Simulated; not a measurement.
# Ru6Mo2, r2SCAN: a self-consistent calculation at fixed positions

Program: an electronic-structure code (development build), plane waves with its own PAW datasets. The cell is a known structure type with other elements put in, then strained and with its atoms displaced. It was generated, and needn't be a real material.

## Input

Lengths are in Å, energies in eV and positions fractional. Keys for the starting density, mixing and convergence are left out.

```yaml
crystal:
  lattice:
    - [2.730262, 4.622481, 0.010288]
    - [-2.676487, 4.591434, -0.043582]
    - [0.043051, -0.015361, 4.273608]
  atoms:
    - { symbol: Ru, position: [0.845766, 0.825504, 0.24698] }
    - { symbol: Ru, position: [0.219536, 0.685281, 0.720968] }
    - { symbol: Ru, position: [0.358111, 0.848187, 0.267753] }
    - { symbol: Ru, position: [0.133426, 0.161316, 0.791118] }
    - { symbol: Ru, position: [0.881404, 0.301747, 0.252332] }
    - { symbol: Ru, position: [0.650963, 0.203613, 0.762811] }
    - { symbol: Mo, position: [0.328724, 0.330052, 0.261196] }
    - { symbol: Mo, position: [0.672736, 0.61806, 0.801104] }
kpoints:
  mp_grid: { grid: [4, 4, 4], shift: [0.5, 0.0, 0.5] }
magnetization:
  spin_polarized: false
scf:
  occupations: { method: fermi_dirac }
  lower_state_search: "off"
hamiltonian:
  pseudopotentials: { kind: paw }
  xc: r2scan
basis:
  ecutwfc: 500
```

## Result

- Free energy: -45275.8972 eV per cell, -5659.4871 eV per atom (its zero depends on the PAW datasets)
- Energy extrapolated to zero smearing: -45275.7892 eV per cell
- Valence electrons: 124
- k-points at the start of the run: 32
- Spin: not polarised

Electrons near each atom are the smooth valence density's integral over a sphere (radii in Å: Ru 1.40, Mo 1.40). The spheres may overlap, only waves up to 11 Å⁻¹ are summed, and the values aren't ionic charges.

| Atom | Electrons |
|---|---|
| Ru 1 | 15.47 |
| Ru 2 | 15.91 |
| Ru 3 | 15.86 |
| Ru 4 | 16.01 |
| Ru 5 | 15.97 |
| Ru 6 | 15.84 |
| Mo 7 | 13.11 |
| Mo 8 | 13.52 |

Long-wave Fourier components of the smooth valence density, as its integral over the cell times exp(-iG·r), in electrons:

| h k l | d, Å | Re | Im |
|---|---|---|---|
| 1 0 0 | 4.686 | 2.06 | -2.36 |
| 0 1 0 | 4.639 | 1.46 | -3.83 |
| 1 1 0 | 4.607 | 8.90 | -9.04 |
| 0 0 1 | 4.273 | 3.13 | -1.10 |
| 1 0 1 | 3.179 | 2.95 | 0.21 |
| 0 1 -1 | 3.176 | -4.00 | 1.90 |
| 1 1 -1 | 3.144 | -2.60 | -16.6 |
| 1 0 -1 | 3.136 | -1.57 | 8.32 |
| 1 1 1 | 3.121 | -2.44 | 7.61 |
| 0 1 1 | 3.111 | 4.33 | -7.86 |
| 1 -1 0 | 2.703 | -2.57 | 1.92 |
| 2 1 0 | 2.684 | -5.53 | -6.57 |
| 1 2 0 | 2.657 | -4.12 | -0.47 |
| 2 0 0 | 2.343 | -19.7 | 4.39 |

This state isn't known to be the ground state.
